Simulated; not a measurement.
# PdS, a composed functional: a self-consistent calculation at fixed positions

Program: an electronic-structure code (development build), plane waves with its own PAW datasets. The cell is a known structure type with other elements put in, then strained and with its atoms displaced. It was generated, and needn't be a real material.

## Input

Lengths are in Å, energies in eV and positions fractional. Keys for the starting density, mixing and convergence are left out.

```yaml
crystal:
  lattice:
    - [3.650566, 0.076309, -0.012646]
    - [0.076309, 3.633621, 0.038215]
    - [-0.012646, 0.038215, 3.667147]
  atoms:
    - { symbol: Pd, position: [0.998341, 0.996217, 0.998628] }
    - { symbol: S, position: [0.494519, 0.504776, 0.506002] }
kpoints:
  mp_grid: { grid: [5, 5, 5], shift: [0.0, 0.5, 0.5] }
magnetization:
  spin_polarized: false
scf:
  occupations: { method: gaussian, width: 0.0113 }
  lower_state_search: "off"
hamiltonian:
  pseudopotentials: { kind: paw }
  xc: { exchange: pbe, correlation: pbe }
basis:
  ecutwfc: 420
```

## Result

- Free energy: -7872.9832 eV per cell, -3936.4916 eV per atom (its zero depends on the PAW datasets)
- Energy extrapolated to zero smearing: -7872.9831 eV per cell
- Valence electrons: 24
- k-points at the start of the run: 63
- Spin: not polarised

Electrons near each atom are the smooth valence density's integral over a sphere (radii in Å: Pd 1.40, S 1.32). The spheres may overlap, only waves up to 11 Å⁻¹ are summed, and the values aren't ionic charges.

| Atom | Electrons |
|---|---|
| Pd 1 | 16.72 |
| S 2 | 4.81 |

Long-wave Fourier components of the smooth valence density, as its integral over the cell times exp(-iG·r), in electrons:

| h k l | d, Å | Re | Im |
|---|---|---|---|
| 0 0 1 | 3.667 | 9.88 | 0.24 |
| 1 0 0 | 3.648 | 9.87 | 0.02 |
| 0 1 0 | 3.631 | 9.84 | 0.42 |
| 1 1 0 | 2.629 | 12.2 | 0.36 |
| 0 1 1 | 2.607 | 12.1 | 0.21 |
| 1 0 -1 | 2.596 | 12.1 | 0.15 |
| 1 0 1 | 2.576 | 12.0 | 0.19 |
| 0 1 -1 | 2.553 | 11.8 | 0.17 |
| 1 -1 0 | 2.521 | 11.6 | -0.03 |
| 1 1 1 | 2.147 | 7.24 | 0.39 |
| 1 1 -1 | 2.127 | 7.17 | 0.17 |
| 1 -1 -1 | 2.097 | 7.08 | -0.27 |
| 1 -1 1 | 2.058 | 6.94 | -0.06 |
| 0 0 2 | 1.833 | 7.00 | 0.08 |

This state isn't known to be the ground state.
